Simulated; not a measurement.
# Tb3Sn4Al2, r2SCAN: a self-consistent calculation at fixed positions

Program: an electronic-structure code (development build), plane waves with its own PAW datasets. The cell is a crystal's, with a point defect. It was generated, and needn't be a real material.

## Input

Lengths are in Å, energies in eV and positions fractional. Keys for the starting density, mixing and convergence are left out.

```yaml
crystal:
  lattice:
    - [7.631363, -0.031928, 0.000876]
    - [-0.031928, 7.258985, -0.05544]
    - [0.000535, -0.033893, 4.582197]
  atoms:
    - { symbol: Tb, position: [0.171625, 0.649807, 0.464005] }
    - { symbol: Tb, position: [0.31098, 0.1705, 0.456206] }
    - { symbol: Tb, position: [0.706414, 0.85004, 0.525021] }
    - { symbol: Sn, position: [0.596212, 0.158312, 0.96403] }
    - { symbol: Sn, position: [0.872375, 0.606404, 0.954578] }
    - { symbol: Sn, position: [0.359738, 0.875491, 0.958334] }
    - { symbol: Sn, position: [0.128765, 0.360522, 0.968389] }
    - { symbol: Al, position: [0.971752, 0.011698, 0.942622] }
    - { symbol: Al, position: [0.512109, 0.492759, 0.015773] }
kpoints:
  mp_grid: { grid: [3, 3, 4], shift: [0.0, 0.0, 0.5] }
magnetization:
  spin_polarized: false
scf:
  occupations: { method: fermi_dirac }
  lower_state_search: standard
hamiltonian:
  pseudopotentials: { kind: paw }
  xc: r2scan
basis:
  ecutwfc: 500
```

## Result

- Free energy: -55091.8408 eV per cell, -6121.3156 eV per atom (its zero depends on the PAW datasets)
- Energy extrapolated to zero smearing: -55091.6160 eV per cell
- Valence electrons: 119
- k-points at the start of the run: 18
- Spin: not polarised

Electrons near each atom are the smooth valence density's integral over a sphere (radii in Å: Tb 1.40, Sn 1.40, Al 1.40). The spheres may overlap, only waves up to 11 Å⁻¹ are summed, and the values aren't ionic charges.

| Atom | Electrons |
|---|---|
| Tb 1 | 16.77 |
| Tb 2 | 16.82 |
| Tb 3 | 16.76 |
| Sn 4 | 12.46 |
| Sn 5 | 12.41 |
| Sn 6 | 12.43 |
| Sn 7 | 12.49 |
| Al 8 | 1.82 |
| Al 9 | 1.89 |

Long-wave Fourier components of the smooth valence density, as its integral over the cell times exp(-iG·r), in electrons:

| h k l | d, Å | Re | Im |
|---|---|---|---|
| 1 0 0 | 7.631 | -3.88 | -16.6 |
| 0 1 0 | 7.258 | 5.99 | 8.73 |
| 1 -1 0 | 5.282 | -14.3 | -3.02 |
| 1 1 0 | 5.237 | -41.2 | 15.6 |
| 0 0 1 | 4.582 | 1.21 | 5.75 |
| 1 0 1 | 3.928 | -6.85 | 8.81 |
| 1 0 -1 | 3.928 | 9.69 | 9.39 |
| 0 1 -1 | 3.901 | -5.31 | -14.6 |
| 0 1 1 | 3.848 | -10.7 | -11.6 |
| 2 0 0 | 3.816 | -26.0 | -8.19 |
| 0 2 0 | 3.629 | -16.7 | -10.1 |
| 1 -1 1 | 3.480 | -20.8 | -8.32 |
| 1 1 -1 | 3.467 | 1.35 | -12.1 |
| 1 -1 -1 | 3.442 | -16.4 | -3.87 |

This state isn't known to be the ground state.
